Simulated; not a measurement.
# K2Br6W, r2SCAN: a self-consistent calculation at fixed positions

Program: an electronic-structure code (development build), plane waves with its own PAW datasets. The cell is a known structure type with other elements put in, at an estimated volume. It was generated, and needn't be a real material.

## Input

Lengths are in Å, energies in eV and positions fractional. Keys for the starting density, mixing and convergence are left out.

```yaml
crystal:
  lattice:
    - [0.0, 5.13494, 5.13494]
    - [5.13494, 0.0, 5.13494]
    - [5.13494, 5.13494, 0.0]
  atoms:
    - { symbol: K, position: [0.25, 0.25, 0.25] }
    - { symbol: K, position: [0.75, 0.75, 0.75] }
    - { symbol: Br, position: [0.75979, 0.24021, 0.24021] }
    - { symbol: Br, position: [0.24021, 0.75979, 0.24021] }
    - { symbol: Br, position: [0.24021, 0.75979, 0.75979] }
    - { symbol: Br, position: [0.75979, 0.24021, 0.75979] }
    - { symbol: Br, position: [0.24021, 0.24021, 0.75979] }
    - { symbol: Br, position: [0.75979, 0.75979, 0.24021] }
    - { symbol: W, position: [0.0, 0.0, 0.0] }
kpoints:
  mp_grid: { grid: [3, 3, 3], shift: [0.0, 0.0, 0.0] }
magnetization:
  spin_polarized: false
scf:
  occupations: { method: fermi_dirac, width: 0.0765 }
  lower_state_search: "off"
hamiltonian:
  pseudopotentials: { kind: paw }
  xc: r2scan
basis:
  ecutwfc: 500
```

## Result

- Free energy: -30249.6931 eV per cell, -3361.0770 eV per atom (its zero depends on the PAW datasets)
- Energy extrapolated to zero smearing: -30249.6124 eV per cell
- Valence electrons: 74
- k-points at the start of the run: 4
- Spin: not polarised

Electrons near each atom are the smooth valence density's integral over a sphere (radii in Å: K 1.40, Br 1.40, W 1.40). The spheres may overlap, only waves up to 11 Å⁻¹ are summed, and the values aren't ionic charges.

| Atom | Electrons |
|---|---|
| K 1 | 7.79 |
| K 2 | 7.79 |
| Br 3 | 6.19 |
| Br 4 | 6.19 |
| Br 5 | 6.19 |
| Br 6 | 6.19 |
| Br 7 | 6.19 |
| Br 8 | 6.19 |
| W 9 | 12.48 |

Long-wave Fourier components of the smooth valence density, as its integral over the cell times exp(-iG·r), in electrons:

| h k l | d, Å | Re | Im |
|---|---|---|---|
| 0 0 1 | 5.929 | 13.6 | 0.00 |
| 0 1 0 | 5.929 | 13.6 | 0.00 |
| 1 0 0 | 5.929 | 13.6 | 0.00 |
| 1 1 1 | 5.929 | 13.6 | 0.00 |
| 0 1 1 | 5.135 | 7.36 | 0.00 |
| 1 0 1 | 5.135 | 7.36 | 0.00 |
| 1 1 0 | 5.135 | 7.36 | 0.00 |
| 0 1 -1 | 3.631 | 12.7 | 0.00 |
| 1 0 -1 | 3.631 | 12.7 | 0.00 |
| 1 1 2 | 3.631 | 12.7 | 0.00 |
| 1 -1 0 | 3.631 | 12.7 | 0.00 |
| 1 2 1 | 3.631 | 12.7 | 0.00 |
| 2 1 1 | 3.631 | 12.7 | 0.00 |
| 0 1 2 | 3.096 | 7.15 | 0.00 |

This state isn't known to be the ground state.
